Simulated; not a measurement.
# Rh6CaGe4, PBE: a self-consistent calculation at fixed positions

Program: an electronic-structure code (development build), plane waves with its own PAW datasets. The cell is a known structure type with other elements put in, then strained and with its atoms displaced. It was generated, and needn't be a real material.

## Input

Lengths are in Å, energies in eV and positions fractional. Keys for the starting density, mixing and convergence are left out.

```yaml
crystal:
  lattice:
    - [7.04033, 0.059652, -0.069085]
    - [-3.468505, 5.956744, 0.001673]
    - [-0.036025, -0.019792, 3.59688]
  atoms:
    - { symbol: Rh, position: [0.5464, 0.446637, 0.994755] }
    - { symbol: Rh, position: [0.909172, 0.469178, 0.018401] }
    - { symbol: Rh, position: [0.534845, 0.07552, 0.007541] }
    - { symbol: Ca, position: [0.970998, 0.972202, 0.055191] }
    - { symbol: Ge, position: [0.815626, 0.201543, 0.574258] }
    - { symbol: Ge, position: [0.389391, 0.171343, 0.521467] }
    - { symbol: Ge, position: [0.799817, 0.626291, 0.559503] }
    - { symbol: Ge, position: [0.331992, 0.618053, 0.939158] }
    - { symbol: Rh, position: [0.205136, 0.798557, 0.512112] }
    - { symbol: Rh, position: [0.571549, 0.787092, 0.491922] }
    - { symbol: Rh, position: [0.257764, 0.387916, 0.493235] }
kpoints:
  mp_grid: { grid: [3, 3, 5], shift: [0.0, 0.5, 0.5] }
magnetization:
  spin_polarized: false
scf:
  occupations: { method: methfessel_paxton, width: 0.0648 }
  lower_state_search: "off"
hamiltonian:
  pseudopotentials: { kind: paw }
  xc: pbe
basis:
  ecutwfc: 420
```

## Result

- Free energy: -57414.6630 eV per cell, -5219.5148 eV per atom (its zero depends on the PAW datasets)
- Energy extrapolated to zero smearing: -57414.6623 eV per cell
- Valence electrons: 168
- k-points at the start of the run: 23
- Spin: not polarised

Electrons near each atom are the smooth valence density's integral over a sphere (radii in Å: Rh 1.40, Ca 1.40, Ge 1.40). The spheres may overlap, only waves up to 11 Å⁻¹ are summed, and the values aren't ionic charges.

| Atom | Electrons |
|---|---|
| Rh 1 | 17.08 |
| Rh 2 | 16.79 |
| Rh 3 | 16.84 |
| Ca 4 | 8.70 |
| Ge 5 | 13.53 |
| Ge 6 | 14.38 |
| Ge 7 | 13.88 |
| Ge 8 | 14.30 |
| Rh 9 | 16.66 |
| Rh 10 | 16.85 |
| Rh 11 | 17.13 |

Long-wave Fourier components of the smooth valence density, as its integral over the cell times exp(-iG·r), in electrons:

| h k l | d, Å | Re | Im |
|---|---|---|---|
| 1 0 0 | 6.113 | -25.3 | -1.23 |
| 1 -1 0 | 6.023 | -10.9 | -3.75 |
| 0 1 0 | 5.986 | -19.1 | 0.40 |
| 0 0 1 | 3.596 | -14.0 | 10.1 |
| 2 -1 0 | 3.519 | -1.63 | -8.13 |
| 1 1 0 | 3.497 | -1.56 | 3.37 |
| 1 -2 0 | 3.446 | -7.31 | -2.05 |
| 1 0 -1 | 3.131 | -0.92 | 13.0 |
| 1 -1 -1 | 3.103 | -7.90 | -1.76 |
| 0 1 -1 | 3.097 | -10.8 | -2.90 |
| 1 -1 1 | 3.072 | -9.88 | -8.41 |
| 1 0 1 | 3.070 | -4.48 | 8.64 |
| 0 1 1 | 3.068 | -11.2 | -11.5 |
| 2 0 0 | 3.057 | -2.31 | 19.0 |

This state isn't known to be the ground state.
